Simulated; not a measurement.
# Zr2Al4, PBEsol: a self-consistent calculation at fixed positions

Program: an electronic-structure code (development build), plane waves with its own PAW datasets. The cell is a known structure type with other elements put in, at an estimated volume, with no exact symmetry. It was generated, and needn't be a real material.

## Input

Lengths are in Å, energies in eV and positions fractional. Keys for the starting density, mixing and convergence are left out.

```yaml
crystal:
  lattice:
    - [0.08615941, 3.65797181, 3.4885541]
    - [3.70691185, 0.10273631, 3.4719782]
    - [3.74971798, 3.68420103, 0.05993018]
  atoms:
    - { symbol: Zr, position: [0.001421, 0.949112, 0.02231] }
    - { symbol: Zr, position: [0.236578, 0.297686, 0.179283] }
    - { symbol: Al, position: [0.643132, 0.634832, 0.588715] }
    - { symbol: Al, position: [0.145722, 0.616974, 0.623117] }
    - { symbol: Al, position: [0.676665, 0.577939, 0.125473] }
    - { symbol: Al, position: [0.623519, 0.137587, 0.624207] }
kpoints:
  mp_grid: { grid: [5, 5, 4], shift: [0.0, 0.5, 0.5] }
magnetization:
  spin_polarized: false
scf:
  occupations: { method: fermi_dirac }
  lower_state_search: "off"
hamiltonian:
  pseudopotentials: { kind: paw }
  xc: pbesol
basis:
  ecutwfc: 420
```

## Result

- Free energy: -10356.2369 eV per cell, -1726.0395 eV per atom (its zero depends on the PAW datasets)
- Energy extrapolated to zero smearing: -10356.1998 eV per cell
- Valence electrons: 36
- k-points at the start of the run: 50
- Spin: not polarised

Electrons near each atom are the smooth valence density's integral over a sphere (radii in Å: Zr 1.40, Al 1.40). The spheres may overlap, only waves up to 11 Å⁻¹ are summed, and the values aren't ionic charges.

| Atom | Electrons |
|---|---|
| Zr 1 | 10.36 |
| Zr 2 | 10.44 |
| Al 3 | 2.70 |
| Al 4 | 2.72 |
| Al 5 | 2.79 |
| Al 6 | 2.69 |

Long-wave Fourier components of the smooth valence density, as its integral over the cell times exp(-iG·r), in electrons:

| h k l | d, Å | Re | Im |
|---|---|---|---|
| 1 1 1 | 4.229 | 4.02 | 7.74 |
| 0 0 1 | 4.133 | 9.47 | -6.87 |
| 1 0 0 | 4.101 | 7.23 | -6.01 |
| 0 1 0 | 4.074 | 3.04 | -3.68 |
| 0 1 1 | 3.683 | -0.03 | 0.20 |
| 1 0 1 | 3.617 | 1.58 | -4.88 |
| 1 1 0 | 3.450 | -0.25 | 3.66 |
| 1 1 2 | 2.627 | 8.91 | 3.19 |
| 1 -1 0 | 2.537 | 8.79 | 0.12 |
| 1 2 1 | 2.533 | 8.86 | 1.98 |
| 2 1 1 | 2.523 | 9.09 | 2.18 |
| 1 0 -1 | 2.503 | 8.94 | -1.01 |
| 0 1 -1 | 2.470 | 7.38 | -1.11 |
| 1 2 2 | 2.237 | 5.03 | -2.30 |

This state isn't known to be the ground state.
